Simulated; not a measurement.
# CaI2Li2Si2, a composed functional: a self-consistent calculation at fixed positions

Program: an electronic-structure code (development build), plane waves with its own PAW datasets. The cell is a known structure type with other elements put in, then strained and with its atoms displaced. It was generated, and needn't be a real material.

## Input

Lengths are in Å, energies in eV and positions fractional. Keys for the starting density, mixing and convergence are left out.

```yaml
crystal:
  lattice:
    - [2.570511, 4.413374, 0.072825]
    - [-2.54729, 4.399968, 0.010394]
    - [-2.436607, 1.553323, 9.851779]
  atoms:
    - { symbol: Ca, position: [0.00998, 0.04051, 0.997119] }
    - { symbol: I, position: [0.859243, 0.283126, 0.581055] }
    - { symbol: I, position: [0.143189, 0.741236, 0.423495] }
    - { symbol: Li, position: [0.419477, 0.151831, 0.273818] }
    - { symbol: Li, position: [0.59881, 0.847436, 0.716015] }
    - { symbol: Si, position: [0.815999, 0.483382, 0.286892] }
    - { symbol: Si, position: [0.192052, 0.531361, 0.755036] }
kpoints:
  mp_grid: { grid: [4, 4, 2], shift: [0.5, 0.5, 0.0] }
magnetization:
  spin_polarized: false
scf:
  occupations: { method: fermi_dirac }
  lower_state_search: "off"
hamiltonian:
  pseudopotentials: { kind: paw }
  xc: { exchange: pbe, correlation: lyp }
basis:
  ecutwfc: 420
```

## Result

- Free energy: -18515.5827 eV per cell, -2645.0832 eV per atom (its zero depends on the PAW datasets)
- Energy extrapolated to zero smearing: -18515.4748 eV per cell
- Valence electrons: 58
- k-points at the start of the run: 16
- Spin: not polarised

Electrons near each atom are the smooth valence density's integral over a sphere (radii in Å: Ca 1.40, I 1.40, Li 1.40, Si 1.40). The spheres may overlap, only waves up to 11 Å⁻¹ are summed, and the values aren't ionic charges.

| Atom | Electrons |
|---|---|
| Ca 1 | 8.23 |
| I 2 | 15.08 |
| I 3 | 15.06 |
| Li 4 | 2.45 |
| Li 5 | 2.45 |
| Si 6 | 2.84 |
| Si 7 | 2.81 |

Long-wave Fourier components of the smooth valence density, as its integral over the cell times exp(-iG·r), in electrons:

| h k l | d, Å | Re | Im |
|---|---|---|---|
| 0 0 1 | 9.866 | -20.8 | 0.68 |
| 0 0 2 | 4.933 | 13.3 | 0.91 |
| 1 0 0 | 4.405 | 21.5 | -0.44 |
| 0 1 1 | 4.360 | 17.8 | -3.19 |
| 1 1 0 | 4.346 | 19.3 | -3.41 |
| 0 1 0 | 4.245 | 1.61 | -1.28 |
| 1 1 1 | 4.245 | -1.71 | -0.61 |
| 1 0 -1 | 4.213 | 1.25 | -1.29 |
| 1 0 1 | 3.855 | -14.3 | -0.26 |
| 0 1 2 | 3.773 | -12.9 | -0.30 |
| 1 1 -1 | 3.755 | -14.1 | -0.28 |
| 1 1 2 | 3.566 | 4.98 | -1.52 |
| 0 1 -1 | 3.559 | 1.34 | -1.17 |
| 1 0 -2 | 3.498 | 0.89 | -1.19 |

This state isn't known to be the ground state.
